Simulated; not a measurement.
# Te4Ni2, r2SCAN: a self-consistent calculation at fixed positions

Program: an electronic-structure code (development build), plane waves with its own PAW datasets. The cell is strained, with displaced atoms. It was generated, and needn't be a real material.

## Input

Lengths are in Å, energies in eV and positions fractional. Keys for the starting density, mixing and convergence are left out.

```yaml
crystal:
  lattice:
    - [5.880984, 3.187064, -0.088373]
    - [-2.105478, 3.438472, -0.059828]
    - [-0.01958, -0.106083, 5.338497]
  atoms:
    - { symbol: Te, position: [0.147155, 0.51483, 0.253211] }
    - { symbol: Te, position: [0.638904, 0.017823, 0.245576] }
    - { symbol: Te, position: [0.382689, 0.055311, 0.74532] }
    - { symbol: Te, position: [0.838815, 0.500931, 0.767679] }
    - { symbol: Ni, position: [0.021876, 0.037003, 0.019606] }
    - { symbol: Ni, position: [0.465014, 0.530628, 0.025571] }
kpoints:
  mp_grid: { grid: [3, 5, 4], shift: [0.0, 0.5, 0.5] }
magnetization:
  spin_polarized: false
scf:
  occupations: { method: fermi_dirac }
  lower_state_search: "off"
hamiltonian:
  pseudopotentials: { kind: paw }
  xc: r2scan
basis:
  ecutwfc: 500
```

## Result

- Free energy: -39670.2996 eV per cell, -6611.7166 eV per atom (its zero depends on the PAW datasets)
- Energy extrapolated to zero smearing: -39670.2437 eV per cell
- Valence electrons: 100
- k-points at the start of the run: 30
- Spin: not polarised

Electrons near each atom are the smooth valence density's integral over a sphere (radii in Å: Te 1.40, Ni 1.38). The spheres may overlap, only waves up to 11 Å⁻¹ are summed, and the values aren't ionic charges.

| Atom | Electrons |
|---|---|
| Te 1 | 14.16 |
| Te 2 | 14.06 |
| Te 3 | 14.08 |
| Te 4 | 14.01 |
| Ni 5 | 17.66 |
| Ni 6 | 17.86 |

Long-wave Fourier components of the smooth valence density, as its integral over the cell times exp(-iG·r), in electrons:

| h k l | d, Å | Re | Im |
|---|---|---|---|
| 1 0 0 | 6.678 | -3.26 | -3.99 |
| 0 0 1 | 5.335 | 33.4 | -4.69 |
| 1 0 -1 | 4.225 | 4.11 | -2.14 |
| 1 0 1 | 4.113 | -2.30 | -5.13 |
| 0 1 0 | 4.025 | -0.87 | -4.67 |
| 1 -1 0 | 3.531 | 2.59 | 4.00 |
| 1 1 0 | 3.369 | 1.74 | -0.10 |
| 2 0 0 | 3.339 | 18.6 | 1.68 |
| 0 1 -1 | 3.263 | -4.16 | -0.54 |
| 0 1 1 | 3.166 | 2.15 | -0.51 |
| 1 -1 1 | 2.962 | 55.4 | 6.19 |
| 1 -1 -1 | 2.928 | -4.90 | 5.92 |
| 1 1 -1 | 2.901 | -0.54 | 1.98 |
| 2 0 -1 | 2.866 | 58.1 | 5.16 |

This state isn't known to be the ground state.
